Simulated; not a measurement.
# Au2Sb2Ba, r2SCAN: a self-consistent calculation at fixed positions

Program: an electronic-structure code (development build), plane waves with its own PAW datasets. The cell is a known structure type with other elements put in, at an estimated volume. It was generated, and needn't be a real material.

## Input

Lengths are in Å, energies in eV and positions fractional. Keys for the starting density, mixing and convergence are left out.

```yaml
crystal:
  lattice:
    - [2.442057, 4.229766, 0.0]
    - [-2.442057, 4.229766, 0.0]
    - [0.0, 0.0, 8.293779]
  atoms:
    - { symbol: Au, position: [0.3333, 0.3334, 0.6247] }
    - { symbol: Au, position: [0.6667, 0.6666, 0.3753] }
    - { symbol: Sb, position: [0.3333, 0.3334, 0.268] }
    - { symbol: Sb, position: [0.6667, 0.6666, 0.732] }
    - { symbol: Ba, position: [0.0, 0.0, 0.0] }
kpoints:
  mp_grid: { grid: [4, 4, 2], shift: [0.0, 0.0, 0.5] }
magnetization:
  spin_polarized: false
scf:
  occupations: { method: fermi_dirac, width: 0.0193 }
  lower_state_search: "off"
hamiltonian:
  pseudopotentials: { kind: paw }
  xc: r2scan
basis:
  ecutwfc: 500
```

## Result

- Free energy: -45291.3148 eV per cell, -9058.2630 eV per atom (its zero depends on the PAW datasets)
- Energy extrapolated to zero smearing: -45291.3140 eV per cell
- Valence electrons: 78
- k-points at the start of the run: 10
- Spin: not polarised

Electrons near each atom are the smooth valence density's integral over a sphere (radii in Å: Au 1.40, Sb 1.40, Ba 1.40). The spheres may overlap, only waves up to 11 Å⁻¹ are summed, and the values aren't ionic charges.

| Atom | Electrons |
|---|---|
| Au 1 | 17.67 |
| Au 2 | 17.67 |
| Sb 3 | 13.00 |
| Sb 4 | 13.00 |
| Ba 5 | 7.32 |

Long-wave Fourier components of the smooth valence density, as its integral over the cell times exp(-iG·r), in electrons:

| h k l | d, Å | Re | Im |
|---|---|---|---|
| 0 0 1 | 8.294 | -20.0 | 0.00 |
| 0 1 0 | 4.230 | -20.5 | 0.00 |
| 1 0 0 | 4.230 | -20.5 | 0.00 |
| 1 1 0 | 4.230 | -20.5 | 0.00 |
| 0 0 2 | 4.147 | -16.1 | 0.00 |
| 0 1 1 | 3.768 | 14.6 | 0.00 |
| 0 1 -1 | 3.768 | 16.7 | 0.00 |
| 1 0 1 | 3.768 | 14.6 | 0.00 |
| 1 0 -1 | 3.768 | 16.7 | 0.00 |
| 1 1 1 | 3.768 | 16.7 | 0.00 |
| 1 1 -1 | 3.768 | 14.6 | 0.00 |
| 0 1 2 | 2.961 | -4.86 | 0.00 |
| 0 1 -2 | 2.961 | 28.6 | 0.00 |
| 1 0 2 | 2.961 | -4.88 | 0.00 |

This state isn't known to be the ground state.
